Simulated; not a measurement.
# Rh2Ba2, PBE with spin-orbit coupling: a self-consistent calculation at fixed positions

Program: an electronic-structure code (development build), plane waves with its own PAW datasets. The cell is a known structure type with other elements put in, at an estimated volume. It was generated, and needn't be a real material.

## Input

Lengths are in Å, energies in eV and positions fractional. Keys for the starting density, mixing and convergence are left out.

```yaml
crystal:
  lattice:
    - [3.70179596, 3.70179596, 0.0]
    - [0.0, 3.70179596, 4.15027359]
    - [3.70179596, 0.0, 4.15027359]
  atoms:
    - { symbol: Rh, position: [0.0, 0.0, 0.0], spin: 1, spin_axis: [0.66563, 0.0, 0.74628] }
    - { symbol: Rh, position: [0.5, 0.5, 0.5], spin: -1, spin_axis: [0.66563, 0.0, 0.74628] }
    - { symbol: Ba, position: [0.25, 0.25, 0.25] }
    - { symbol: Ba, position: [0.75, 0.75, 0.75] }
kpoints:
  mp_grid: { grid: [4, 4, 4], shift: [0.0, 0.5, 0.5] }
magnetization:
  noncollinear: true
  spin_orbit: true
scf:
  occupations: { method: gaussian, width: 0.0494 }
hamiltonian:
  pseudopotentials: { kind: paw_fr }
  xc: pbe
basis:
  ecutwfc: 420
```

## Result

- Free energy: -24717.4202 eV per cell, -6179.3550 eV per atom (its zero depends on the PAW datasets)
- Energy extrapolated to zero smearing: -24717.4167 eV per cell
- Valence electrons: 54
- k-points at the start of the run: 20
- Spin: spinor wavefunctions, with every site's spin moment under 0.01 μB

Electrons near each atom are the smooth valence density's integral over a sphere (radii in Å: Rh 1.40, Ba 1.40). The spheres may overlap, only waves up to 11 Å⁻¹ are summed, and the values aren't ionic charges.

| Atom | Electrons |
|---|---|
| Rh 1 | 16.00 |
| Rh 2 | 16.00 |
| Ba 3 | 7.42 |
| Ba 4 | 7.42 |

Long-wave Fourier components of the smooth valence density, as its integral over the cell times exp(-iG·r), in electrons:

| h k l | d, Å | Re | Im |
|---|---|---|---|
| 0 1 1 | 4.150 | 15.8 | 0.00 |
| 1 0 1 | 3.702 | 15.5 | 0.00 |
| 1 1 0 | 3.702 | 15.5 | 0.00 |
| 1 0 -1 | 2.763 | 25.7 | 0.00 |
| 1 1 2 | 2.763 | 25.7 | 0.00 |
| 1 2 1 | 2.763 | 25.7 | 0.00 |
| 1 -1 0 | 2.763 | 25.7 | 0.00 |
| 0 1 -1 | 2.618 | 24.1 | 0.00 |
| 2 1 1 | 2.618 | 24.1 | 0.00 |
| 0 0 2 | 2.214 | 12.3 | 0.00 |
| 0 2 0 | 2.214 | 12.3 | 0.00 |
| 2 0 0 | 2.214 | 12.3 | 0.00 |
| 2 2 2 | 2.214 | 12.3 | 0.00 |
| 0 2 2 | 2.075 | 16.3 | 0.00 |

This state isn't known to be the ground state.
